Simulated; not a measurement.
# In8Li4Ru4, PBE: a self-consistent calculation at fixed positions

Program: an electronic-structure code (development build), plane waves with its own PAW datasets. The cell is disordered. It was generated, and needn't be a real material.

## Input

Lengths are in Å, energies in eV and positions fractional. Keys for the starting density, mixing and convergence are left out.

```yaml
crystal:
  lattice:
    - [7.868872, -0.547866, -1.693143]
    - [0.469785, 7.514011, -0.262247]
    - [0.700467, 0.274626, 4.816247]
  atoms:
    - { symbol: In, position: [0.913348, 0.543056, 0.812077] }
    - { symbol: In, position: [0.080631, 0.793502, 0.532778] }
    - { symbol: In, position: [0.58807, 0.949453, 0.714025] }
    - { symbol: In, position: [0.67072, 0.075613, 0.218546] }
    - { symbol: In, position: [0.138135, 0.937035, 0.032746] }
    - { symbol: In, position: [0.72078, 0.726277, 0.135729] }
    - { symbol: In, position: [0.270615, 0.426061, 0.49756] }
    - { symbol: In, position: [0.291635, 0.070737, 0.492068] }
    - { symbol: Li, position: [0.368232, 0.180925, 0.993635] }
    - { symbol: Li, position: [0.223839, 0.508397, 0.989186] }
    - { symbol: Li, position: [0.480684, 0.626575, 0.782666] }
    - { symbol: Li, position: [0.561196, 0.439398, 0.286527] }
    - { symbol: Ru, position: [0.403725, 0.762509, 0.285629] }
    - { symbol: Ru, position: [0.895538, 0.099441, 0.704194] }
    - { symbol: Ru, position: [0.008439, 0.248624, 0.229872] }
    - { symbol: Ru, position: [0.638028, 0.321594, 0.796968] }
kpoints:
  mp_grid: { grid: [3, 3, 4], shift: [0.0, 0.5, 0.0] }
magnetization:
  spin_polarized: false
scf:
  occupations: { method: fermi_dirac }
  lower_state_search: "off"
hamiltonian:
  pseudopotentials: { kind: paw }
  xc: pbe
basis:
  ecutwfc: 420
```

## Result

- Free energy: -69109.3884 eV per cell, -4319.3368 eV per atom (its zero depends on the PAW datasets)
- Energy extrapolated to zero smearing: -69109.1876 eV per cell
- Valence electrons: 180
- k-points at the start of the run: 19
- Spin: not polarised

Electrons near each atom are the smooth valence density's integral over a sphere (radii in Å: In 1.40, Li 1.40, Ru 1.40). The spheres may overlap, only waves up to 11 Å⁻¹ are summed, and the values aren't ionic charges.

| Atom | Electrons |
|---|---|
| In 1 | 11.54 |
| In 2 | 11.67 |
| In 3 | 11.76 |
| In 4 | 11.67 |
| In 5 | 11.77 |
| In 6 | 11.63 |
| In 7 | 11.63 |
| In 8 | 11.79 |
| Li 9 | 3.02 |
| Li 10 | 3.00 |
| Li 11 | 3.09 |
| Li 12 | 2.97 |
| Ru 13 | 15.07 |
| Ru 14 | 14.95 |
| Ru 15 | 14.88 |
| Ru 16 | 14.97 |

Long-wave Fourier components of the smooth valence density, as its integral over the cell times exp(-iG·r), in electrons:

| h k l | d, Å | Re | Im |
|---|---|---|---|
| 1 0 0 | 8.047 | 3.74 | 3.55 |
| 0 1 0 | 7.530 | 23.4 | -4.70 |
| 1 1 0 | 5.505 | 10.4 | -8.38 |
| 1 -1 0 | 5.491 | -9.39 | 9.68 |
| 0 0 1 | 4.860 | -6.59 | 0.62 |
| 1 0 -1 | 4.298 | 19.9 | 17.7 |
| 0 1 1 | 4.142 | 6.54 | -2.95 |
| 1 0 1 | 4.035 | -15.3 | 27.3 |
| 0 1 -1 | 4.027 | -15.2 | 6.31 |
| 2 0 0 | 4.024 | -0.22 | -11.2 |
| 1 -1 -1 | 3.775 | -19.7 | -0.23 |
| 0 2 0 | 3.765 | -2.99 | -0.74 |
| 1 1 -1 | 3.692 | 18.2 | -15.3 |
| 1 1 1 | 3.597 | -18.4 | -3.26 |

This state isn't known to be the ground state.
